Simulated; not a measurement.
# Sn2Nb2Rh2, r2SCAN: a self-consistent calculation at fixed positions

Program: an electronic-structure code (development build), plane waves with its own PAW datasets. The cell is strained, with displaced atoms. It was generated, and needn't be a real material.

## Input

Lengths are in Å, energies in eV and positions fractional. Keys for the starting density, mixing and convergence are left out.

```yaml
crystal:
  lattice:
    - [-3.094042, 6.203678, 3.15144]
    - [3.140686, 0.011663, 3.174758]
    - [3.1654, 3.144043, -0.01305]
  atoms:
    - { symbol: Sn, position: [0.104915, 0.423329, 0.136304] }
    - { symbol: Sn, position: [0.582571, 0.801904, 0.331335] }
    - { symbol: Nb, position: [0.9758, 0.023559, 0.002785], spin: 1.0 }
    - { symbol: Nb, position: [0.481162, 0.451267, 0.028318], spin: -1.0 }
    - { symbol: Rh, position: [0.257979, 0.846361, 0.496931], spin: 1.0 }
    - { symbol: Rh, position: [0.743246, 0.241339, 0.514326], spin: -1.0 }
kpoints:
  mp_grid: { grid: [3, 5, 5], shift: [0.5, 0.5, 0.5] }
magnetization:
  spin_polarized: true
scf:
  occupations: { method: gaussian, width: 0.0113 }
hamiltonian:
  pseudopotentials: { kind: paw }
  xc: r2scan
basis:
  ecutwfc: 500
```

## Result

- Free energy: -34031.4101 eV per cell, -5671.9017 eV per atom (its zero depends on the PAW datasets)
- Energy extrapolated to zero smearing: -34031.4100 eV per cell
- Valence electrons: 88
- k-points at the start of the run: 38
- Spin: collinear
- Total spin moment of the cell: about -0.6 μB

Electrons near each atom are the smooth valence density's integral over a sphere (radii in Å: Sn 1.40, Nb 1.40, Rh 1.40). The spheres may overlap, only waves up to 11 Å⁻¹ are summed, and the values aren't ionic charges. The spin moments are the program's own, from other spheres that don't overlap.

| Atom | Electrons | Spin moment, μB |
|---|---|---|
| Sn 1 | 12.87 | 0.00 |
| Sn 2 | 12.83 | 0.00 |
| Nb 3 | 11.23 | -0.30 |
| Nb 4 | 11.29 | -0.08 |
| Rh 5 | 16.48 | 0.01 |
| Rh 6 | 16.19 | -0.07 |

Long-wave Fourier components of the smooth valence density, as the integral over the cell of the density times exp(-iG·r), in electrons:

| h k l | d, Å | Re | Im |
|---|---|---|---|
| 1 0 0 | 7.208 | -2.47 | -1.08 |
| 0 1 0 | 3.822 | 2.67 | -1.29 |
| 0 1 1 | 3.803 | -9.20 | -4.06 |
| 1 0 1 | 3.795 | 8.68 | -3.13 |
| 0 0 1 | 3.661 | -6.99 | -16.2 |
| 1 1 1 | 3.641 | -13.2 | 26.5 |
| 1 -1 0 | 3.622 | -9.30 | 12.3 |
| 2 0 0 | 3.604 | -1.87 | -12.6 |
| 1 1 0 | 3.175 | 18.8 | -7.03 |
| 1 -1 -1 | 3.141 | 18.1 | 8.41 |
| 2 0 1 | 3.120 | 22.6 | -5.79 |
| 1 0 -1 | 2.908 | 10.1 | -7.07 |
| 2 1 1 | 2.884 | 5.99 | -3.57 |
| 2 -1 0 | 2.857 | -8.62 | 3.64 |

This state isn't known to be the ground state.
